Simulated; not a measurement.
# Lu4, r2SCAN: a self-consistent calculation at fixed positions

Program: an electronic-structure code (development build), plane waves with its own PAW datasets. The cell is disordered. It was generated, and needn't be a real material.

## Input

Lengths are in Å, energies in eV and positions fractional. Keys for the starting density, mixing and convergence are left out.

```yaml
crystal:
  lattice:
    - [4.954627, 0.047457, 0.599309]
    - [-0.811283, 4.252964, 0.04587]
    - [-0.373952, 0.469078, 6.248929]
  atoms:
    - { symbol: Lu, position: [0.827266, 0.23485, 0.280288] }
    - { symbol: Lu, position: [0.36696, 0.623227, 0.450308] }
    - { symbol: Lu, position: [0.849929, 0.694703, 0.772068] }
    - { symbol: Lu, position: [0.341301, 0.145386, 0.961885] }
kpoints:
  mp_grid: { grid: [4, 4, 3], shift: [0.0, 0.5, 0.5] }
magnetization:
  spin_polarized: false
scf:
  occupations: { method: cold, width: 0.0601 }
  lower_state_search: "off"
hamiltonian:
  pseudopotentials: { kind: paw }
  xc: r2scan
basis:
  ecutwfc: 500
```

## Result

- Free energy: -58973.0329 eV per cell, -14743.2582 eV per atom (its zero depends on the PAW datasets)
- Energy extrapolated to zero smearing: -58973.0336 eV per cell
- Valence electrons: 100
- k-points at the start of the run: 24
- Spin: not polarised

Electrons near each atom are the smooth valence density's integral over a sphere (radii in Å: Lu 1.40). The spheres may overlap, only waves up to 11 Å⁻¹ are summed, and the values aren't ionic charges.

| Atom | Electrons |
|---|---|
| Lu 1 | 22.80 |
| Lu 2 | 22.80 |
| Lu 3 | 22.77 |
| Lu 4 | 22.77 |

Long-wave Fourier components of the smooth valence density, as its integral over the cell times exp(-iG·r), in electrons:

| h k l | d, Å | Re | Im |
|---|---|---|---|
| 0 0 1 | 6.229 | -0.71 | -1.40 |
| 1 0 0 | 4.898 | -3.40 | 2.39 |
| 0 1 0 | 4.238 | -7.06 | -2.99 |
| 1 0 1 | 4.008 | 2.79 | 0.70 |
| 1 0 -1 | 3.710 | 1.24 | -6.97 |
| 0 1 1 | 3.694 | -5.66 | -22.5 |
| 1 -1 0 | 3.540 | 0.36 | -4.17 |
| 0 1 -1 | 3.341 | 49.1 | -19.0 |
| 1 -1 -1 | 3.122 | -22.6 | -62.0 |
| 0 0 2 | 3.115 | -3.34 | 29.5 |
| 1 -1 1 | 3.036 | 42.7 | -10.6 |
| 1 1 0 | 2.950 | -0.60 | -2.11 |
| 1 1 1 | 2.802 | -46.3 | -39.8 |
| 1 0 2 | 2.728 | -28.2 | -52.4 |

This state isn't known to be the ground state.
